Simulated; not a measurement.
# Ho2Si4Co2, PBE: a self-consistent calculation at fixed positions

Program: an electronic-structure code (development build), plane waves with its own PAW datasets. The cell is strained, with displaced atoms. It was generated, and needn't be a real material.

## Input

Lengths are in Å, energies in eV and positions fractional. Keys for the starting density, mixing and convergence are left out.

```yaml
crystal:
  lattice:
    - [3.901351, 0.019352, 0.019443]
    - [1.911174, -7.819431, 0.092944]
    - [-0.019256, 0.040377, -3.785052]
  atoms:
    - { symbol: Ho, position: [0.107671, 0.775824, 0.741075] }
    - { symbol: Ho, position: [0.875312, 0.228676, 0.250543] }
    - { symbol: Si, position: [0.242894, 0.505251, 0.278049] }
    - { symbol: Si, position: [0.736958, 0.522124, 0.711689] }
    - { symbol: Si, position: [0.449125, 0.087026, 0.779943] }
    - { symbol: Si, position: [0.545475, 0.937019, 0.23385] }
    - { symbol: Co, position: [0.662257, 0.625836, 0.261901] }
    - { symbol: Co, position: [0.299529, 0.379401, 0.772158] }
kpoints:
  mp_grid: { grid: [5, 3, 5], shift: [0.0, 0.0, 0.5] }
magnetization:
  spin_polarized: false
scf:
  occupations: { method: fermi_dirac }
  lower_state_search: "off"
hamiltonian:
  pseudopotentials: { kind: paw }
  xc: pbe
basis:
  ecutwfc: 420
```

## Result

- Free energy: -35432.7409 eV per cell, -4429.0926 eV per atom (its zero depends on the PAW datasets)
- Energy extrapolated to zero smearing: -35432.0832 eV per cell
- Valence electrons: 92
- k-points at the start of the run: 38
- Spin: not polarised

Electrons near each atom are the smooth valence density's integral over a sphere (radii in Å: Ho 1.40, Si 1.40, Co 1.39). The spheres may overlap, only waves up to 11 Å⁻¹ are summed, and the values aren't ionic charges.

| Atom | Electrons |
|---|---|
| Ho 1 | 19.16 |
| Ho 2 | 19.13 |
| Si 3 | 4.54 |
| Si 4 | 4.73 |
| Si 5 | 3.85 |
| Si 6 | 3.77 |
| Co 7 | 17.86 |
| Co 8 | 17.62 |

Long-wave Fourier components of the smooth valence density, as its integral over the cell times exp(-iG·r), in electrons:

| h k l | d, Å | Re | Im |
|---|---|---|---|
| 0 1 0 | 7.827 | -18.2 | 0.43 |
| 0 2 0 | 3.914 | -23.7 | -0.21 |
| 1 0 0 | 3.794 | 8.03 | -0.23 |
| 0 0 1 | 3.784 | -0.28 | -0.18 |
| 1 1 0 | 3.776 | 10.9 | 0.19 |
| 0 1 -1 | 3.436 | 9.60 | -3.05 |
| 0 1 1 | 3.379 | -8.85 | -2.85 |
| 1 -1 0 | 3.140 | 7.06 | 2.13 |
| 1 2 0 | 3.109 | 7.00 | 1.93 |
| 0 2 -1 | 2.750 | 30.5 | 1.66 |
| 1 1 -1 | 2.693 | 35.6 | 5.01 |
| 0 2 1 | 2.692 | -28.9 | 3.10 |
| 1 0 -1 | 2.686 | -37.7 | -5.46 |
| 1 0 1 | 2.673 | 36.0 | 1.39 |

This state isn't known to be the ground state.
